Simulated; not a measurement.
# O2S2Ho2Cu2, a composed functional +U: a self-consistent calculation at fixed positions

Program: an electronic-structure code (development build), plane waves with its own PAW datasets. The cell is a known structure type with other elements put in, then strained and with its atoms displaced. It was generated, and needn't be a real material.

## Input

Lengths are in Å, energies in eV and positions fractional. Keys for the starting density, mixing and convergence are left out.

```yaml
crystal:
  lattice:
    - [3.747036, -0.002118, 0.015613]
    - [-0.002118, 3.757065, -0.012036]
    - [0.033428, -0.02577, 8.040917]
  atoms:
    - { symbol: O, position: [0.750377, 0.245938, 0.999356] }
    - { symbol: O, position: [0.253065, 0.746481, 0.999215] }
    - { symbol: S, position: [0.248325, 0.252583, 0.672251] }
    - { symbol: S, position: [0.735869, 0.758658, 0.330214] }
    - { symbol: Ho, position: [0.247562, 0.254857, 0.150197] }
    - { symbol: Ho, position: [0.758471, 0.74738, 0.849252] }
    - { symbol: Cu, position: [0.747807, 0.250432, 0.497098] }
    - { symbol: Cu, position: [0.245155, 0.734887, 0.501842] }
kpoints:
  mp_grid: { grid: [5, 5, 3], shift: [0.0, 0.5, 0.0] }
magnetization:
  spin_polarized: false
scf:
  occupations: { method: fermi_dirac }
hamiltonian:
  pseudopotentials: { kind: paw }
  xc:
    exchange: { pbe: { weight: 1.0, kappa: 1.041, mu: 0.1146 } }
    correlation: { pbe: { weight: 1.0, beta: 0.0676 } }
  hubbard:
    projectors: all-electron-ortho-atomic
    sites:
      - { species: Cu, l: d, u_eff: 6.79 }
      - { species: Ho, l: f, u_eff: 4.1 }
basis:
  ecutwfc: 420
```

## Result

- Free energy: -38406.4621 eV per cell, -4800.8078 eV per atom (its zero depends on the PAW datasets)
- Energy extrapolated to zero smearing: -38406.4305 eV per cell
- Valence electrons: 104
- k-points at the start of the run: 38
- Spin: not polarised

Electrons near each atom are the smooth valence density's integral over a sphere (radii in Å: O 0.95, S 1.32, Ho 1.40, Cu 1.40). The spheres may overlap, only waves up to 11 Å⁻¹ are summed, and the values aren't ionic charges.

| Atom | Electrons |
|---|---|
| O 1 | 5.72 |
| O 2 | 5.72 |
| S 3 | 5.50 |
| S 4 | 5.51 |
| Ho 5 | 19.03 |
| Ho 6 | 19.04 |
| Cu 7 | 19.02 |
| Cu 8 | 19.03 |

Eigenvalues of the Hubbard occupation matrices (for one spin):

- Ho 5 4f: 0.05 0.10 1.00 1.00 1.00 1.00 1.00
- Ho 6 4f: 0.05 0.09 1.00 1.00 1.00 1.00 1.00
- Cu 7 3d: 0.98 0.98 0.98 0.99 0.99
- Cu 8 3d: 0.98 0.98 0.98 0.99 0.99

Long-wave Fourier components of the smooth valence density, as its integral over the cell times exp(-iG·r), in electrons:

| h k l | d, Å | Re | Im |
|---|---|---|---|
| 0 0 1 | 8.041 | -7.12 | 0.01 |
| 0 0 2 | 4.020 | 28.7 | 0.34 |
| 0 1 0 | 3.757 | -2.13 | -0.07 |
| 1 0 0 | 3.747 | 0.96 | -0.03 |
| 0 1 -1 | 3.412 | 19.6 | 0.05 |
| 1 0 1 | 3.407 | -17.2 | 0.65 |
| 0 1 1 | 3.395 | -17.5 | -0.06 |
| 1 0 -1 | 3.385 | 17.9 | -0.83 |
| 0 1 -2 | 2.754 | 25.7 | -0.42 |
| 1 0 2 | 2.752 | -28.6 | 0.24 |
| 0 1 2 | 2.736 | -28.0 | 0.25 |
| 1 0 -2 | 2.730 | 28.3 | -0.28 |
| 0 0 3 | 2.680 | -38.9 | -0.39 |
| 1 -1 0 | 2.655 | -7.07 | 1.01 |

This state isn't known to be the ground state.
